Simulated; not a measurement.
# Mn2Sb2, PBE0: a self-consistent calculation at fixed positions

Program: an electronic-structure code (development build), plane waves with its own PAW datasets. The cell is a known structure type with other elements put in, at an estimated volume. It was generated, and needn't be a real material.

## Input

Lengths are in Å, energies in eV and positions fractional. Keys for the starting density, mixing and convergence are left out.

```yaml
crystal:
  lattice:
    - [2.020183, 3.499055, 0.0]
    - [-2.020183, 3.499055, 0.0]
    - [0.0, 0.0, 5.364272]
  atoms:
    - { symbol: Mn, position: [0.0, 0.0, 0.0], spin: 4.5 }
    - { symbol: Mn, position: [0.0, 0.0, 0.5], spin: -4.5 }
    - { symbol: Sb, position: [0.3333, 0.3334, 0.25], spin: 0.0 }
    - { symbol: Sb, position: [0.6666, 0.6667, 0.75], spin: 0.0 }
kpoints:
  mp_grid: { grid: [5, 5, 4], shift: [0, 0, 0] }
magnetization:
  spin_polarized: true
scf:
  occupations: { method: fermi_dirac, width: 0.0242 }
hamiltonian:
  pseudopotentials: { kind: paw }
  xc: pbe0
basis:
  ecutwfc: 420
```

## Result

- Free energy: -20772.5513 eV per cell, -5193.1378 eV per atom (its zero depends on the PAW datasets)
- Energy extrapolated to zero smearing: -20772.5511 eV per cell
- Valence electrons: 60
- k-points at the start of the run: 33
- Spin: collinear
- Total spin moment of the cell: about -7.3 μB

Electrons near each atom are the smooth valence density's integral over a sphere (radii in Å: Mn 1.40, Sb 1.40). The spheres may overlap, only waves up to 11 Å⁻¹ are summed, and the values aren't ionic charges. The spin moments are the program's own, from other spheres that don't overlap.

| Atom | Electrons | Spin moment, μB |
|---|---|---|
| Mn 1 | 14.48 | -3.83 |
| Mn 2 | 14.48 | -3.85 |
| Sb 3 | 13.33 | 0.17 |
| Sb 4 | 13.33 | 0.17 |

Long-wave Fourier components of the smooth valence density, as its integral over the cell times exp(-iG·r), in electrons:

| h k l | d, Å | Re | Im |
|---|---|---|---|
| 0 1 0 | 3.499 | 12.6 | 0.00 |
| 1 0 0 | 3.499 | 12.6 | 0.00 |
| 1 1 0 | 3.499 | 12.6 | 0.00 |
| 0 1 1 | 2.931 | -15.1 | 0.00 |
| 0 1 -1 | 2.931 | 15.1 | 0.00 |
| 1 0 1 | 2.931 | -15.1 | 0.00 |
| 1 0 -1 | 2.931 | 15.1 | 0.00 |
| 1 1 1 | 2.931 | 15.1 | 0.00 |
| 1 1 -1 | 2.931 | -15.1 | 0.00 |
| 0 0 2 | 2.682 | 3.03 | 0.00 |
| 0 1 2 | 2.129 | 22.2 | 0.00 |
| 0 1 -2 | 2.129 | 22.2 | 0.00 |
| 1 0 2 | 2.129 | 22.2 | 0.00 |
| 1 0 -2 | 2.129 | 22.2 | 0.00 |

This state isn't known to be the ground state.
